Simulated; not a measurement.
# Sr11LaGa4N12, PBE: a self-consistent calculation at fixed positions

Program: an electronic-structure code (development build), plane waves with its own PAW datasets. The cell is a crystal's, with a point defect. It was generated, and needn't be a real material. It carries a charge of +1 e.

## Input

Lengths are in Å, energies in eV and positions fractional. Keys for the starting density, mixing and convergence are left out.

```yaml
crystal:
  lattice:
    - [7.541164, -0.01495, 0.083343]
    - [-3.724077, 6.614299, 5.337656]
    - [3.842982, -6.560684, 5.355908]
  atoms:
    - { symbol: Sr, position: [0.391192, 0.763939, 0.467877] }
    - { symbol: Sr, position: [0.333467, 0.265083, 0.991097] }
    - { symbol: Sr, position: [0.041053, 0.552068, 0.212525] }
    - { symbol: Sr, position: [0.066051, 0.041554, 0.681835] }
    - { symbol: Sr, position: [0.722116, 0.18769, 0.086383] }
    - { symbol: Sr, position: [0.68774, 0.659329, 0.585431] }
    - { symbol: Sr, position: [0.672088, 0.742096, 0.008742] }
    - { symbol: Sr, position: [0.633209, 0.23094, 0.525423] }
    - { symbol: Sr, position: [0.919626, 0.92973, 0.295977] }
    - { symbol: Sr, position: [0.922815, 0.450681, 0.804157] }
    - { symbol: La, position: [0.272179, 0.317433, 0.403583] }
    - { symbol: Sr, position: [0.274484, 0.839455, 0.926084] }
    - { symbol: Ga, position: [0.358864, 0.964082, 0.286143] }
    - { symbol: Ga, position: [0.327475, 0.456602, 0.809653] }
    - { symbol: Ga, position: [0.659112, 0.534859, 0.196567] }
    - { symbol: Ga, position: [0.673529, 0.025574, 0.693993] }
    - { symbol: "N", position: [0.089362, 0.804241, 0.429037] }
    - { symbol: "N", position: [0.094233, 0.321251, 0.913104] }
    - { symbol: "N", position: [0.69596, 0.42801, 0.339539] }
    - { symbol: "N", position: [0.714381, 0.927888, 0.829726] }
    - { symbol: "N", position: [0.607872, 0.97316, 0.275286] }
    - { symbol: "N", position: [0.590658, 0.485197, 0.790575] }
    - { symbol: "N", position: [0.892199, 0.679468, 0.079021] }
    - { symbol: "N", position: [0.921084, 0.186425, 0.584676] }
    - { symbol: "N", position: [0.32339, 0.083453, 0.166032] }
    - { symbol: "N", position: [0.310215, 0.584859, 0.684874] }
    - { symbol: "N", position: [0.428106, 0.547959, 0.232408] }
    - { symbol: "N", position: [0.428254, 0.037337, 0.712032] }
kpoints:
  mp_grid: { grid: [3, 2, 2], shift: [0.5, 0.0, 0.5] }
magnetization:
  spin_polarized: false
scf:
  occupations: { method: fermi_dirac }
  lower_state_search: "off"
hamiltonian:
  pseudopotentials: { kind: paw }
  xc: pbe
total_charge: 1
basis:
  ecutwfc: 420
```

## Result

- Free energy: -65001.0379 eV per cell, -2321.4656 eV per atom (its zero depends on the PAW datasets)
- Energy extrapolated to zero smearing: -65001.0319 eV per cell
- Valence electrons: 232
- k-points at the start of the run: 6
- Spin: not polarised

Electrons near each atom are the smooth valence density's integral over a sphere (radii in Å: Sr 1.40, La 1.40, Ga 1.40, N 1.02). The spheres may overlap, only waves up to 11 Å⁻¹ are summed, and the values aren't ionic charges.

| Atom | Electrons |
|---|---|
| Sr 1 | 8.17 |
| Sr 2 | 8.13 |
| Sr 3 | 8.21 |
| Sr 4 | 8.19 |
| Sr 5 | 8.14 |
| Sr 6 | 8.20 |
| Sr 7 | 8.20 |
| Sr 8 | 8.12 |
| Sr 9 | 8.14 |
| Sr 10 | 8.14 |
| La 11 | 8.22 |
| Sr 12 | 8.09 |
| Ga 13 | 12.72 |
| Ga 14 | 13.14 |
| Ga 15 | 13.33 |
| Ga 16 | 12.87 |
| N 17 | 4.63 |
| N 18 | 4.84 |
| N 19 | 4.74 |
| N 20 | 4.72 |
| N 21 | 4.81 |
| N 22 | 4.79 |
| N 23 | 4.83 |
| N 24 | 4.74 |
| N 25 | 4.76 |
| N 26 | 4.72 |
| N 27 | 4.94 |
| N 28 | 4.78 |

Long-wave Fourier components of the smooth valence density, as the integral over the cell of the density times exp(-iG·r), in electrons:

| h k l | d, Å | Re | Im |
|---|---|---|---|
| 0 1 0 | 8.339 | -0.64 | 0.91 |
| 0 0 1 | 8.257 | 0.66 | -2.13 |
| 0 1 -1 | 6.580 | -29.2 | -0.79 |
| 1 -1 1 | 6.554 | -29.2 | -1.63 |
| 1 0 0 | 6.530 | -28.8 | 5.29 |
| 1 0 1 | 6.227 | 3.45 | 1.81 |
| 1 -1 0 | 6.098 | 3.98 | 1.37 |
| 0 1 1 | 5.346 | -2.80 | -0.20 |
| 1 1 0 | 4.528 | -5.65 | -1.59 |
| 1 -1 2 | 4.517 | -1.64 | -1.32 |
| 1 -2 1 | 4.493 | -3.22 | -1.37 |
| 1 0 -1 | 4.453 | 1.53 | -4.02 |
| 1 1 1 | 4.186 | -34.4 | 3.61 |
| 1 0 2 | 4.172 | 38.7 | -0.39 |

This state isn't known to be the ground state.
